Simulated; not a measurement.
# CH4, a composed functional: a self-consistent calculation at fixed positions

Program: an electronic-structure code (development build), plane waves with its own PAW datasets. The system is an isolated atom, molecule or cluster in a periodic box.

## Input

Lengths are in Å, energies in eV and positions fractional. Keys for the starting density, mixing and convergence are left out.

```yaml
crystal:
  lattice:
    - [12.164581, 0.0, 0.0]
    - [0.0, 11.877417, 0.0]
    - [0.0, 0.0, 11.99902]
  atoms:
    - { symbol: C, position: [0.508549294, 0.512068832, 0.4779987] }
    - { symbol: H, position: [0.508225202, 0.439522666, 0.435068386] }
    - { symbol: H, position: [0.570852948, 0.558813077, 0.437863313] }
    - { symbol: H, position: [0.520588455, 0.489198049, 0.564931614] }
    - { symbol: H, position: [0.429147052, 0.560477334, 0.467069943] }
kpoints:
  mp_grid: { grid: [1, 1, 1], shift: [0, 0, 0] }
magnetization:
  spin_polarized: false
scf:
  occupations: { method: gaussian, width: 0.0227 }
hamiltonian:
  pseudopotentials: { kind: paw }
  xc: { preset: r2scan0, exx: 0.14 }
basis:
  ecutwfc: 500
```

## Result

- Free energy: -316.3750 eV per cell, -63.2750 eV per atom (its zero depends on the PAW datasets)
- Valence electrons: 8
- k-points at the start of the run: 1
- Spin: not polarised

Electrons near each atom are the smooth valence density's integral over a sphere (radii in Å: C 1.06, H 0.66). The spheres may overlap, only waves up to 11 Å⁻¹ are summed, and the values aren't ionic charges.

| Atom | Electrons |
|---|---|
| C 1 | 4.70 |
| H 2 | 1.00 |
| H 3 | 0.92 |
| H 4 | 0.87 |
| H 5 | 0.83 |

Long-wave Fourier components of the smooth valence density, as its integral over the cell times exp(-iG·r), in electrons:

| h k l | d, Å | Re | Im |
|---|---|---|---|
| 1 0 0 | 12.165 | -7.57 | 0.38 |
| 0 0 1 | 11.999 | -7.48 | -1.10 |
| 0 1 0 | 11.877 | -7.55 | 0.58 |
| 1 0 1 | 8.543 | 7.14 | 0.68 |
| 1 0 -1 | 8.543 | 7.02 | -1.35 |
| 1 1 0 | 8.498 | 7.15 | -0.87 |
| 1 -1 0 | 8.498 | 7.14 | 0.14 |
| 0 1 1 | 8.441 | 7.18 | 0.44 |
| 0 1 -1 | 8.441 | 6.95 | -1.57 |
| 1 1 1 | 6.935 | -6.86 | -0.10 |
| 1 1 -1 | 6.935 | -6.55 | 1.73 |
| 1 -1 1 | 6.935 | -6.64 | -1.12 |
| 1 -1 -1 | 6.935 | -6.73 | 0.79 |
| 2 0 0 | 6.082 | 6.42 | -0.69 |

This state isn't known to be the ground state.
